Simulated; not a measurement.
# BaMg4Ge3, r2SCAN with spin-orbit coupling: a self-consistent calculation at fixed positions

Program: an electronic-structure code (development build), plane waves with its own PAW datasets. The cell is strained, with displaced atoms. It was generated, and needn't be a real material.

## Input

Lengths are in Å, energies in eV and positions fractional. Keys for the starting density, mixing and convergence are left out.

```yaml
crystal:
  lattice:
    - [4.545304, -0.018867, 0.002714]
    - [-0.018867, 4.760793, 0.091822]
    - [0.005122, 0.17332, 9.402535]
  atoms:
    - { symbol: Ba, position: [0.000606, 0.012544, 0.990109] }
    - { symbol: Mg, position: [0.010508, 0.494203, 0.318563] }
    - { symbol: Mg, position: [0.540207, 0.978105, 0.332192] }
    - { symbol: Mg, position: [0.982754, 0.512947, 0.690001] }
    - { symbol: Mg, position: [0.391586, 0.97897, 0.691564] }
    - { symbol: Ge, position: [0.995442, 0.976121, 0.512313] }
    - { symbol: Ge, position: [0.518464, 0.507684, 0.145964] }
    - { symbol: Ge, position: [0.531017, 0.505165, 0.846918] }
kpoints:
  mp_grid: { grid: [4, 4, 2], shift: [0.0, 0.5, 0.0] }
magnetization:
  noncollinear: true
  spin_orbit: true
scf:
  occupations: { method: fermi_dirac }
hamiltonian:
  pseudopotentials: { kind: paw_fr }
  xc: r2scan
basis:
  ecutwfc: 500
```

## Result

- Free energy: -26559.6326 eV per cell, -3319.9541 eV per atom (its zero depends on the PAW datasets)
- Energy extrapolated to zero smearing: -26559.6071 eV per cell
- Valence electrons: 92
- k-points at the start of the run: 16
- Spin: spinor wavefunctions, with every site's spin moment under 0.01 μB

Electrons near each atom are the smooth valence density's integral over a sphere (radii in Å: Ba 1.40, Mg 1.40, Ge 1.40). The spheres may overlap, only waves up to 11 Å⁻¹ are summed, and the values aren't ionic charges.

| Atom | Electrons |
|---|---|
| Ba 1 | 7.36 |
| Mg 2 | 8.81 |
| Mg 3 | 8.82 |
| Mg 4 | 8.96 |
| Mg 5 | 8.98 |
| Ge 6 | 13.02 |
| Ge 7 | 12.87 |
| Ge 8 | 12.96 |

Long-wave Fourier components of the smooth valence density, as the integral over the cell of the density times exp(-iG·r), in electrons:

| h k l | d, Å | Re | Im |
|---|---|---|---|
| 0 0 1 | 9.397 | -4.37 | 2.74 |
| 0 1 0 | 4.758 | -6.03 | 4.92 |
| 0 0 2 | 4.699 | -11.5 | 0.75 |
| 1 0 0 | 4.545 | -3.52 | 1.16 |
| 0 1 1 | 4.311 | -20.9 | -1.40 |
| 0 1 -1 | 4.182 | -19.0 | -3.91 |
| 1 0 1 | 4.094 | -15.0 | 4.56 |
| 1 0 -1 | 4.090 | -23.8 | 0.33 |
| 0 1 2 | 3.408 | 22.7 | -0.55 |
| 1 -1 0 | 3.300 | 6.77 | -5.00 |
| 0 1 -2 | 3.282 | 20.4 | -0.56 |
| 1 1 0 | 3.273 | 6.90 | -6.93 |
| 1 0 2 | 3.269 | 13.5 | -0.95 |
| 1 0 -2 | 3.265 | 22.4 | 3.93 |

This state isn't known to be the ground state.
